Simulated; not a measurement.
# Zn6Cr2N8, PBE +U: a self-consistent calculation at fixed positions

Program: an electronic-structure code (development build), plane waves with its own PAW datasets. The cell is a slab in vacuum. It was generated, and needn't be a real material.

## Input

Lengths are in Å, energies in eV and positions fractional. Keys for the starting density, mixing and convergence are left out.

```yaml
crystal:
  lattice:
    - [7.761438, 0.0, 0.0]
    - [0.038086, 6.525338, 0.0]
    - [0.0, 0.0, 20.01952403]
  atoms:
    - { symbol: Zn, position: [0.321346, 0.228943, 0.48693164] }
    - { symbol: Zn, position: [0.92922, 0.267774, 0.43544128] }
    - { symbol: Zn, position: [0.328927, 0.749961, 0.484249] }
    - { symbol: Zn, position: [0.932086, 0.770025, 0.43302938] }
    - { symbol: Zn, position: [0.06046, 0.982039, 0.57009331] }
    - { symbol: Zn, position: [0.652586, 0.496207, 0.54210731] }
    - { symbol: Cr, position: [0.655946, 0.994428, 0.54465855], spin: 3.0 }
    - { symbol: Cr, position: [0.078452, 0.525277, 0.57541448], spin: -3.0 }
    - { symbol: "N", position: [0.527549, 0.754013, 0.53651981] }
    - { symbol: "N", position: [0.100128, 0.763921, 0.50266412] }
    - { symbol: "N", position: [0.48685, 0.265456, 0.55117906] }
    - { symbol: "N", position: [0.094092, 0.254024, 0.50299658] }
    - { symbol: "N", position: [0.839652, 0.003417, 0.44695315] }
    - { symbol: "N", position: [0.360196, 0.512654, 0.44131362] }
    - { symbol: "N", position: [0.390898, 0.999089, 0.42458552] }
    - { symbol: "N", position: [0.80602, 0.509145, 0.45292691] }
kpoints:
  mp_grid: { grid: [3, 3, 1], shift: [0.5, 0.5, 0.0] }
magnetization:
  spin_polarized: true
scf:
  occupations: { method: fermi_dirac, width: 0.1095 }
hamiltonian:
  pseudopotentials: { kind: paw }
  xc: pbe
  hubbard:
    sites: [{ species: Cr, l: d, u_eff: 4.48 }]
    projectors: all-electron-ortho-atomic
efield:
  axis: 3
  dipole_correction: true
  amplitude: 0.284
basis:
  ecutwfc: 420
```

## Result

- Free energy: -29716.0030 eV per cell, -1857.2502 eV per atom (its zero depends on the PAW datasets)
- Energy extrapolated to zero smearing: -29715.8872 eV per cell
- Valence electrons: 140
- k-points at the start of the run: 5
- Spin: collinear
- Total spin moment of the cell: about -4.4 μB

Electrons near each atom are the smooth valence density's integral over a sphere (radii in Å: Zn 1.40, Cr 1.40, N 1.02). The spheres may overlap, only waves up to 11 Å⁻¹ are summed, and the values aren't ionic charges. The spin moments are the program's own, from other spheres that don't overlap.

| Atom | Electrons | Spin moment, μB |
|---|---|---|
| Zn 1 | 12.35 | -0.11 |
| Zn 2 | 12.11 | 0.05 |
| Zn 3 | 12.63 | -0.15 |
| Zn 4 | 12.24 | 0.05 |
| Zn 5 | 11.16 | 0.01 |
| Zn 6 | 11.48 | -0.04 |
| Cr 7 | 13.17 | 2.81 |
| Cr 8 | 12.86 | -3.49 |
| N 9 | 4.82 | -0.67 |
| N 10 | 4.87 | 0.19 |
| N 11 | 4.67 | -0.66 |
| N 12 | 4.80 | 0.22 |
| N 13 | 4.79 | 0.33 |
| N 14 | 4.49 | -1.18 |
| N 15 | 4.37 | -1.32 |
| N 16 | 4.61 | 0.52 |

Long-wave Fourier components of the smooth valence density, as its integral over the cell times exp(-iG·r), in electrons:

| h k l | d, Å | Re | Im |
|---|---|---|---|
| 0 0 1 | 20.020 | -131 | 2.19 |
| 0 0 2 | 10.010 | 107 | -3.84 |
| 1 0 0 | 7.761 | 13.8 | -4.00 |
| 1 0 1 | 7.237 | -10.0 | 1.99 |
| 1 0 -1 | 7.237 | -12.3 | 6.38 |
| 0 0 3 | 6.673 | -72.8 | 4.68 |
| 0 1 0 | 6.525 | 1.70 | 4.00 |
| 0 1 1 | 6.204 | -2.15 | -4.94 |
| 0 1 -1 | 6.204 | -1.06 | -2.32 |
| 1 0 2 | 6.133 | 2.72 | -0.01 |
| 1 0 -2 | 6.133 | 5.52 | -9.68 |
| 0 1 2 | 5.466 | 2.30 | 4.60 |
| 0 1 -2 | 5.466 | 0.39 | 0.66 |
| 1 0 3 | 5.060 | 5.40 | -1.88 |

This state isn't known to be the ground state.
